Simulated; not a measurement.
# Fe2Se4, PBE with spin-orbit coupling: a self-consistent calculation at fixed positions

Program: an electronic-structure code (development build), plane waves with its own PAW datasets. The cell is strained, with displaced atoms. It was generated, and needn't be a real material.

## Input

Lengths are in Å, energies in eV and positions fractional. Keys for the starting density, mixing and convergence are left out.

```yaml
crystal:
  lattice:
    - [4.78459, -0.036406, -0.052288]
    - [-0.043918, 5.727476, -0.072544]
    - [-0.03908, -0.044945, 3.612639]
  atoms:
    - { symbol: Fe, position: [0.991282, 0.983786, 0.001646], spin: 4, spin_axis: [-0.01082, -0.01244, 0.99986] }
    - { symbol: Fe, position: [0.510763, 0.485076, 0.472206], spin: 4, spin_axis: [-0.01082, -0.01244, 0.99986] }
    - { symbol: Se, position: [0.224699, 0.377725, 0.935659] }
    - { symbol: Se, position: [0.772, 0.649735, 0.036422] }
    - { symbol: Se, position: [0.743015, 0.10527, 0.510474] }
    - { symbol: Se, position: [0.289279, 0.875453, 0.488786] }
kpoints:
  mp_grid: { grid: [4, 3, 5], shift: [0.5, 0.0, 0.0] }
magnetization:
  noncollinear: true
  spin_orbit: true
scf:
  occupations: { method: fermi_dirac }
hamiltonian:
  pseudopotentials: { kind: paw_fr }
  xc: pbe
basis:
  ecutwfc: 420
```

## Result

- Free energy: -30839.6104 eV per cell, -5139.9351 eV per atom (its zero depends on the PAW datasets)
- Energy extrapolated to zero smearing: -30839.5895 eV per cell
- Valence electrons: 96
- k-points at the start of the run: 60
- Spin: spinor wavefunctions, with every site's spin moment under 0.01 μB

Electrons near each atom are the smooth valence density's integral over a sphere (radii in Å: Fe 1.40, Se 1.40). The spheres may overlap, only waves up to 11 Å⁻¹ are summed, and the values aren't ionic charges.

| Atom | Electrons |
|---|---|
| Fe 1 | 16.48 |
| Fe 2 | 16.17 |
| Se 3 | 15.15 |
| Se 4 | 15.31 |
| Se 5 | 15.27 |
| Se 6 | 15.16 |

Long-wave Fourier components of the smooth valence density, as its integral over the cell times exp(-iG·r), in electrons:

| h k l | d, Å | Re | Im |
|---|---|---|---|
| 0 1 0 | 5.726 | 2.63 | 2.98 |
| 1 0 0 | 4.783 | 0.13 | 2.12 |
| 1 -1 0 | 3.700 | 22.7 | 1.86 |
| 1 1 0 | 3.643 | 18.0 | 3.34 |
| 0 0 1 | 3.611 | -0.97 | -0.38 |
| 0 1 -1 | 3.090 | -12.8 | 2.61 |
| 0 1 1 | 3.020 | -1.16 | 3.12 |
| 1 0 -1 | 2.913 | 23.2 | -2.14 |
| 0 2 0 | 2.863 | 21.7 | 5.20 |
| 1 0 1 | 2.852 | 33.2 | 2.47 |
| 1 1 -1 | 2.608 | -21.8 | 5.80 |
| 1 -1 -1 | 2.585 | 32.7 | 0.64 |
| 1 -1 1 | 2.583 | 21.0 | -1.61 |
| 1 1 1 | 2.523 | -29.9 | -0.29 |

This state isn't known to be the ground state.
